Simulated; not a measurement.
# Tm4Hg4, r2SCAN: a self-consistent calculation at fixed positions

Program: an electronic-structure code (development build), plane waves with its own PAW datasets. The cell is a crystal's, with a point defect. It was generated, and needn't be a real material.

## Input

Lengths are in Å, energies in eV and positions fractional. Keys for the starting density, mixing and convergence are left out.

```yaml
crystal:
  lattice:
    - [3.722189, -0.021812, -3.717336]
    - [-0.012876, 7.413139, 0.030748]
    - [3.711248, 0.008936, 3.706395]
  atoms:
    - { symbol: Tm, position: [0.014056, 0.252094, 0.484352] }
    - { symbol: Tm, position: [0.951694, 0.753371, 0.516421] }
    - { symbol: Tm, position: [0.488229, 0.246288, 0.02715] }
    - { symbol: Hg, position: [0.525694, 0.719304, 0.001469] }
    - { symbol: Tm, position: [0.007676, 0.972411, 0.009453] }
    - { symbol: Hg, position: [0.989244, 0.4924, 0.996403] }
    - { symbol: Hg, position: [0.485855, 0.005395, 0.489422] }
    - { symbol: Hg, position: [0.480113, 0.490703, 0.509556] }
kpoints:
  mp_grid: { grid: [4, 3, 4], shift: [0.5, 0.5, 0.0] }
magnetization:
  spin_polarized: false
scf:
  occupations: { method: fermi_dirac }
  lower_state_search: standard
hamiltonian:
  pseudopotentials: { kind: paw }
  xc: r2scan
basis:
  ecutwfc: 500
```

## Result

- Free energy: -107002.1746 eV per cell, -13375.2718 eV per atom (its zero depends on the PAW datasets)
- Energy extrapolated to zero smearing: -107001.5731 eV per cell
- Valence electrons: 172
- k-points at the start of the run: 24
- Spin: not polarised

Electrons near each atom are the smooth valence density's integral over a sphere (radii in Å: Tm 1.40, Hg 1.40). The spheres may overlap, only waves up to 11 Å⁻¹ are summed, and the values aren't ionic charges.

| Atom | Electrons |
|---|---|
| Tm 1 | 20.87 |
| Tm 2 | 20.86 |
| Tm 3 | 20.85 |
| Hg 4 | 18.57 |
| Tm 5 | 20.92 |
| Hg 6 | 18.69 |
| Hg 7 | 18.66 |
| Hg 8 | 18.66 |

Long-wave Fourier components of the smooth valence density, as the integral over the cell of the density times exp(-iG·r), in electrons:

| h k l | d, Å | Re | Im |
|---|---|---|---|
| 0 1 0 | 7.413 | -0.23 | -2.12 |
| 1 0 0 | 5.260 | 5.11 | 1.99 |
| 0 0 1 | 5.245 | -0.08 | -4.35 |
| 1 -1 0 | 4.307 | 16.2 | -8.13 |
| 0 1 1 | 4.289 | -6.81 | -2.36 |
| 0 1 -1 | 4.275 | 6.30 | 4.47 |
| 1 1 0 | 4.273 | -5.81 | 4.64 |
| 1 0 1 | 3.717 | -5.66 | 3.14 |
| 1 0 -1 | 3.712 | -3.76 | -1.87 |
| 0 2 0 | 3.707 | -6.01 | 3.02 |
| 1 -1 -1 | 3.330 | 1.35 | -8.25 |
| 1 -1 1 | 3.327 | 1.71 | -6.94 |
| 1 1 1 | 3.318 | 7.65 | 2.46 |
| 1 1 -1 | 3.308 | 8.92 | 1.74 |

This state isn't known to be the ground state. Spin polarisation was switched off, and a magnetic state may lie much lower.
